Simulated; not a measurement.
# I6ORb2, PBEsol: a self-consistent calculation at fixed positions

Program: an electronic-structure code (development build), plane waves with its own PAW datasets. The cell is a known structure type with other elements put in, at an estimated volume. It was generated, and needn't be a real material.

## Input

Lengths are in Å, energies in eV and positions fractional. Keys for the starting density, mixing and convergence are left out.

```yaml
crystal:
  lattice:
    - [0.0, 5.532399, 5.532399]
    - [5.532399, 0.0, 5.532399]
    - [5.532399, 5.532399, 0.0]
  atoms:
    - { symbol: I, position: [0.762, 0.238, 0.238] }
    - { symbol: I, position: [0.238, 0.762, 0.238] }
    - { symbol: I, position: [0.238, 0.762, 0.762] }
    - { symbol: I, position: [0.762, 0.238, 0.762] }
    - { symbol: I, position: [0.238, 0.238, 0.762] }
    - { symbol: I, position: [0.762, 0.762, 0.238] }
    - { symbol: O, position: [0.0, 0.0, 0.0] }
    - { symbol: Rb, position: [0.25, 0.25, 0.25] }
    - { symbol: Rb, position: [0.75, 0.75, 0.75] }
kpoints:
  mp_grid: { grid: [3, 3, 3], shift: [0.0, 0.0, 0.0] }
magnetization:
  spin_polarized: false
scf:
  occupations: { method: fermi_dirac }
  lower_state_search: "off"
hamiltonian:
  pseudopotentials: { kind: paw }
  xc: pbesol
basis:
  ecutwfc: 420
```

## Result

- Free energy: -51589.3727 eV per cell, -5732.1525 eV per atom (its zero depends on the PAW datasets)
- Energy extrapolated to zero smearing: -51589.2631 eV per cell
- Valence electrons: 126
- k-points at the start of the run: 4
- Spin: not polarised

Electrons near each atom are the smooth valence density's integral over a sphere (radii in Å: I 1.40, O 0.95, Rb 1.40). The spheres may overlap, only waves up to 11 Å⁻¹ are summed, and the values aren't ionic charges.

| Atom | Electrons |
|---|---|
| I 1 | 14.95 |
| I 2 | 14.95 |
| I 3 | 14.95 |
| I 4 | 14.95 |
| I 5 | 14.95 |
| I 6 | 14.95 |
| O 7 | 5.25 |
| Rb 8 | 7.44 |
| Rb 9 | 7.44 |

Long-wave Fourier components of the smooth valence density, as its integral over the cell times exp(-iG·r), in electrons:

| h k l | d, Å | Re | Im |
|---|---|---|---|
| 0 0 1 | 6.388 | 12.3 | 0.00 |
| 0 1 0 | 6.388 | 12.3 | 0.00 |
| 1 0 0 | 6.388 | 12.3 | 0.00 |
| 1 1 1 | 6.388 | 12.3 | 0.00 |
| 0 1 1 | 5.532 | 20.7 | 0.00 |
| 1 0 1 | 5.532 | 20.7 | 0.00 |
| 1 1 0 | 5.532 | 20.7 | 0.00 |
| 0 1 -1 | 3.912 | -8.21 | 0.00 |
| 1 0 -1 | 3.912 | -8.21 | 0.00 |
| 1 1 2 | 3.912 | -8.21 | 0.00 |
| 1 2 1 | 3.912 | -8.21 | 0.00 |
| 1 -1 0 | 3.912 | -8.21 | 0.00 |
| 2 1 1 | 3.912 | -8.21 | 0.00 |
| 0 1 2 | 3.336 | 2.94 | 0.00 |

This state isn't known to be the ground state.
